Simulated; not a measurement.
# Ni2F6, PBE: a self-consistent calculation at fixed positions

Program: an electronic-structure code (development build), plane waves with its own PAW datasets. The cell is a known structure type with other elements put in, at an estimated volume. It was generated, and needn't be a real material.

## Input

Lengths are in Å, energies in eV and positions fractional. Keys for the starting density, mixing and convergence are left out.

```yaml
crystal:
  lattice:
    - [4.84454799, 0.0, 0.0]
    - [-2.42227449, 4.19550284, 0.0]
    - [-2.42227449, 1.39849731, 4.40913913]
  atoms:
    - { symbol: Ni, position: [0.0, 0.0, 0.0], spin: 2, spin_axis: [-0.11499, 0.2395, 0.96406] }
    - { symbol: Ni, position: [0.5, 0.5, 0.5], spin: 2, spin_axis: [-0.80357, 0.44895, 0.39079] }
    - { symbol: F, position: [0.1175, 0.25, 0.25] }
    - { symbol: F, position: [0.75, 0.6175, 0.25] }
    - { symbol: F, position: [0.3825, 0.8825, 0.25] }
    - { symbol: F, position: [0.8825, 0.75, 0.75] }
    - { symbol: F, position: [0.25, 0.3825, 0.75] }
    - { symbol: F, position: [0.6175, 0.1175, 0.75] }
kpoints:
  mp_grid: { grid: [5, 5, 4], shift: [0.0, 0.0, 0.5] }
magnetization:
  noncollinear: true
  spin_orbit: false
scf:
  occupations: { method: cold, width: 0.284 }
hamiltonian:
  pseudopotentials: { kind: paw }
  xc: pbe
basis:
  ecutwfc: 420
```

## Result

- Free energy: -16525.6217 eV per cell, -2065.7027 eV per atom (its zero depends on the PAW datasets)
- Energy extrapolated to zero smearing: -16525.6723 eV per cell
- Valence electrons: 78
- k-points at the start of the run: 30
- Spin: spinor wavefunctions
- Total spin moment of the cell: about (-0.9, 0.7, 1.3) μB

Electrons near each atom are the smooth valence density's integral over a sphere (radii in Å: Ni 1.38, F 0.96). The spheres may overlap, only waves up to 11 Å⁻¹ are summed, and the values aren't ionic charges. The spin moments are the program's own, under a smooth weight round each atom that overlaps its neighbours', so an atom can show some of a neighbour's spin and they needn't add up to the total.

| Atom | Electrons | Spin moment (x, y, z), μB |
|---|---|---|
| Ni 1 | 18.41 | -0.36, 0.27, 0.54 |
| Ni 2 | 18.41 | -0.36, 0.27, 0.54 |
| F 3 | 6.68 | -0.06, 0.04, 0.08 |
| F 4 | 6.68 | -0.06, 0.04, 0.08 |
| F 5 | 6.68 | -0.06, 0.04, 0.08 |
| F 6 | 6.68 | -0.06, 0.04, 0.08 |
| F 7 | 6.68 | -0.06, 0.04, 0.08 |
| F 8 | 6.68 | -0.06, 0.04, 0.08 |

Long-wave Fourier components of the smooth valence density, as its integral over the cell times exp(-iG·r), in electrons:

| h k l | d, Å | Re | Im |
|---|---|---|---|
| 0 1 1 | 3.543 | 32.4 | 0.00 |
| 1 0 -1 | 3.543 | 32.4 | 0.00 |
| 1 -1 0 | 3.543 | 32.4 | 0.00 |
| 1 0 1 | 2.597 | 21.3 | 0.00 |
| 0 1 -1 | 2.597 | 21.3 | 0.00 |
| 1 -1 -2 | 2.597 | 21.3 | 0.00 |
| 1 1 0 | 2.422 | 10.2 | 0.00 |
| 1 -2 -1 | 2.422 | 10.2 | 0.00 |
| 2 -1 -1 | 2.422 | 10.2 | 0.00 |
| 0 0 2 | 2.205 | -3.70 | 0.00 |
| 1 1 1 | 2.123 | -20.8 | 0.00 |
| 1 1 -1 | 2.123 | 20.8 | 0.00 |
| 1 -2 0 | 2.123 | -20.8 | 0.00 |
| 1 -2 -2 | 2.123 | 20.8 | 0.00 |

This state isn't known to be the ground state.
